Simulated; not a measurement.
# BiGeCl3, a composed functional: a self-consistent calculation at fixed positions

Program: an electronic-structure code (development build), plane waves with its own PAW datasets. The cell is a known structure type with other elements put in, at an estimated volume. It was generated, and needn't be a real material.

## Input

Lengths are in Å, energies in eV and positions fractional. Keys for the starting density, mixing and convergence are left out.

```yaml
crystal:
  lattice:
    - [4.901374, 0.0, 0.0]
    - [0.0, 4.901374, 0.0]
    - [0.0, 0.0, 4.901374]
  atoms:
    - { symbol: Bi, position: [0.0, 0.0, 0.0] }
    - { symbol: Ge, position: [0.5, 0.5, 0.5] }
    - { symbol: Cl, position: [0.0, 0.5, 0.5] }
    - { symbol: Cl, position: [0.5, 0.0, 0.5] }
    - { symbol: Cl, position: [0.5, 0.5, 0.0] }
kpoints:
  mp_grid: { grid: [4, 4, 4], shift: [0.0, 0.0, 0.0] }
magnetization:
  spin_polarized: false
scf:
  occupations: { method: fermi_dirac }
  lower_state_search: "off"
hamiltonian:
  pseudopotentials: { kind: paw }
  xc:
    exchange: { pbe: { weight: 1.0, kappa: 1.026, mu: 0.2429 } }
    correlation: pbe
basis:
  ecutwfc: 420
```

## Result

- Free energy: -20012.8409 eV per cell, -4002.5682 eV per atom (its zero depends on the PAW datasets)
- Energy extrapolated to zero smearing: -20012.7742 eV per cell
- Valence electrons: 50
- k-points at the start of the run: 10
- Spin: not polarised

Electrons near each atom are the smooth valence density's integral over a sphere (radii in Å: Bi 1.40, Ge 1.40, Cl 1.28). The spheres may overlap, only waves up to 11 Å⁻¹ are summed, and the values aren't ionic charges.

| Atom | Electrons |
|---|---|
| Bi 1 | 12.55 |
| Ge 2 | 12.82 |
| Cl 3 | 6.27 |
| Cl 4 | 6.27 |
| Cl 5 | 6.27 |

Long-wave Fourier components of the smooth valence density, as its integral over the cell times exp(-iG·r), in electrons:

| h k l | d, Å | Re | Im |
|---|---|---|---|
| 0 0 1 | 4.901 | -5.80 | 0.00 |
| 0 1 0 | 4.901 | -5.80 | 0.00 |
| 1 0 0 | 4.901 | -5.80 | 0.00 |
| 0 1 1 | 3.466 | 15.1 | 0.00 |
| 0 1 -1 | 3.466 | 15.1 | 0.00 |
| 1 0 1 | 3.466 | 15.1 | 0.00 |
| 1 0 -1 | 3.466 | 15.1 | 0.00 |
| 1 1 0 | 3.466 | 15.1 | 0.00 |
| 1 -1 0 | 3.466 | 15.1 | 0.00 |
| 1 1 1 | 2.830 | 7.70 | 0.00 |
| 1 1 -1 | 2.830 | 7.70 | 0.00 |
| 1 -1 1 | 2.830 | 7.70 | 0.00 |
| 1 -1 -1 | 2.830 | 7.70 | 0.00 |
| 0 0 2 | 2.451 | 22.0 | 0.00 |

This state isn't known to be the ground state.
